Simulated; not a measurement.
# Tb2Ru2As2O2, r2SCAN: a self-consistent calculation at fixed positions

Program: an electronic-structure code (development build), plane waves with its own PAW datasets. The cell is strained, with displaced atoms. It was generated, and needn't be a real material.

## Input

Lengths are in Å, energies in eV and positions fractional. Keys for the starting density, mixing and convergence are left out.

```yaml
crystal:
  lattice:
    - [3.950515, 0.030191, -0.105374]
    - [0.030191, 3.923815, -0.012536]
    - [-0.211277, -0.025134, 7.809526]
  atoms:
    - { symbol: Tb, position: [0.255803, 0.270409, 0.122131] }
    - { symbol: Tb, position: [0.746303, 0.773522, 0.859323] }
    - { symbol: Ru, position: [0.71826, 0.232424, 0.490042] }
    - { symbol: Ru, position: [0.268357, 0.758746, 0.493521] }
    - { symbol: As, position: [0.275401, 0.272476, 0.654989] }
    - { symbol: As, position: [0.755836, 0.764758, 0.354616] }
    - { symbol: O, position: [0.70576, 0.216835, 0.016952] }
    - { symbol: O, position: [0.254918, 0.748458, 0.008529] }
kpoints:
  mp_grid: { grid: [5, 5, 3], shift: [0.5, 0.5, 0.0] }
magnetization:
  spin_polarized: false
scf:
  occupations: { method: fermi_dirac }
  lower_state_search: standard
hamiltonian:
  pseudopotentials: { kind: paw }
  xc: r2scan
basis:
  ecutwfc: 500
```

## Result

- Free energy: -42558.5561 eV per cell, -5319.8195 eV per atom (its zero depends on the PAW datasets)
- Valence electrons: 112
- Spin: not polarised

Electrons near each atom are the smooth valence density's integral over a sphere (radii in Å: Tb 1.40, Ru 1.40, As 1.40, O 0.95). The spheres may overlap, only waves up to 11 Å⁻¹ are summed, and the values aren't ionic charges.

| Atom | Electrons |
|---|---|
| Tb 1 | 17.21 |
| Tb 2 | 16.93 |
| Ru 3 | 15.97 |
| Ru 4 | 15.90 |
| As 5 | 14.89 |
| As 6 | 15.28 |
| O 7 | 5.84 |
| O 8 | 5.82 |

Long-wave Fourier components of the smooth valence density, as its integral over the cell times exp(-iG·r), in electrons:

| h k l | d, Å | Re | Im |
|---|---|---|---|
| 0 0 1 | 7.801 | -10.9 | -0.60 |
| 1 0 0 | 3.946 | -7.63 | -0.25 |
| 0 1 0 | 3.923 | 2.71 | 0.18 |
| 0 0 2 | 3.901 | 24.2 | 0.92 |
| 1 0 -1 | 3.600 | 2.94 | -0.44 |
| 0 1 -1 | 3.513 | 0.90 | -1.94 |
| 0 1 1 | 3.497 | -2.06 | -1.33 |
| 1 0 1 | 3.447 | 1.50 | -3.12 |
| 1 0 -2 | 2.852 | 36.7 | -3.75 |
| 1 1 0 | 2.803 | -14.6 | 10.5 |
| 0 1 -2 | 2.774 | 41.7 | -6.19 |
| 1 -1 0 | 2.761 | 14.0 | 2.82 |
| 0 1 2 | 2.758 | -37.0 | 3.82 |
| 1 0 2 | 2.703 | -42.2 | -0.03 |

This state isn't known to be the ground state.
